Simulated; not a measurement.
# Ag2Au2S4ClBi2O4Tm, r2SCAN: a self-consistent calculation at fixed positions

Program: an electronic-structure code (development build), plane waves with its own PAW datasets. The cell is a stack of two films. It was generated, and needn't be a real material.

## Input

Lengths are in Å, energies in eV and positions fractional. Keys for the starting density, mixing and convergence are left out.

```yaml
crystal:
  lattice:
    - [8.229036, -0.033275, 0.041043]
    - [0.434198, -3.646831, -0.014913]
    - [0.052047, 0.04867, 10.392387]
  atoms:
    - { symbol: Ag, position: [0.632489, 0.39529, 0.08346] }
    - { symbol: Ag, position: [0.684933, 0.889513, 0.339442] }
    - { symbol: Au, position: [0.148385, 0.19566, 0.208311] }
    - { symbol: Au, position: [0.220017, 0.643813, 0.479997] }
    - { symbol: S, position: [0.944197, 0.278842, 0.056155] }
    - { symbol: S, position: [0.989948, 0.755633, 0.308051] }
    - { symbol: S, position: [0.299807, 0.570464, 0.105958] }
    - { symbol: S, position: [0.358188, 0.080721, 0.378304] }
    - { symbol: Cl, position: [0.623087, 0.25798, 0.891043] }
    - { symbol: Bi, position: [0.84483, 0.724593, 0.680317] }
    - { symbol: Bi, position: [0.390079, 0.764825, 0.682532] }
    - { symbol: O, position: [0.970299, 0.265, 0.683523] }
    - { symbol: O, position: [0.967215, 0.734151, 0.888997] }
    - { symbol: O, position: [0.276688, 0.249114, 0.67278] }
    - { symbol: O, position: [0.282109, 0.730028, 0.876933] }
    - { symbol: Tm, position: [0.129533, 0.250487, 0.884361] }
kpoints:
  mp_grid: { grid: [3, 5, 2], shift: [0.0, 0.0, 0.5] }
magnetization:
  spin_polarized: false
scf:
  occupations: { method: fermi_dirac, width: 0.0129 }
  lower_state_search: standard
hamiltonian:
  pseudopotentials: { kind: paw }
  xc: r2scan
basis:
  ecutwfc: 500
```

## Result

- Free energy: -86254.2037 eV per cell, -5390.8877 eV per atom (its zero depends on the PAW datasets)
- Energy extrapolated to zero smearing: -86254.1979 eV per cell
- Valence electrons: 184
- k-points at the start of the run: 15
- Spin: not polarised

Electrons near each atom are the smooth valence density's integral over a sphere (radii in Å: Ag 1.40, Au 1.40, S 1.32, Cl 1.28, Bi 1.40, O 0.95, Tm 1.40). The spheres may overlap, only waves up to 11 Å⁻¹ are summed, and the values aren't ionic charges.

| Atom | Electrons |
|---|---|
| Ag 1 | 18.24 |
| Ag 2 | 17.87 |
| Au 3 | 18.16 |
| Au 4 | 17.99 |
| S 5 | 5.41 |
| S 6 | 5.33 |
| S 7 | 5.34 |
| S 8 | 5.41 |
| Cl 9 | 6.47 |
| Bi 10 | 12.95 |
| Bi 11 | 13.12 |
| O 12 | 5.78 |
| O 13 | 5.59 |
| O 14 | 5.80 |
| O 15 | 5.67 |
| Tm 16 | 21.22 |

Long-wave Fourier components of the smooth valence density, as its integral over the cell times exp(-iG·r), in electrons:

| h k l | d, Å | Re | Im |
|---|---|---|---|
| 0 0 1 | 10.392 | 10.0 | 3.85 |
| 1 0 0 | 8.167 | 16.7 | -26.8 |
| 1 0 1 | 6.456 | 18.8 | 15.8 |
| 1 0 -1 | 6.387 | -5.47 | -3.34 |
| 0 0 2 | 5.196 | -13.2 | 6.70 |
| 1 0 2 | 4.406 | -0.54 | 5.99 |
| 1 0 -2 | 4.362 | -14.7 | -14.5 |
| 2 0 0 | 4.083 | -29.1 | -31.7 |
| 2 0 1 | 3.815 | -16.4 | -16.9 |
| 2 0 -1 | 3.786 | 48.4 | -37.3 |
| 0 1 0 | 3.645 | -7.14 | -4.97 |
| 1 1 0 | 3.491 | -11.0 | -8.13 |
| 0 0 3 | 3.464 | 6.80 | 0.86 |
| 0 1 -1 | 3.450 | -5.94 | -30.5 |

This state isn't known to be the ground state.
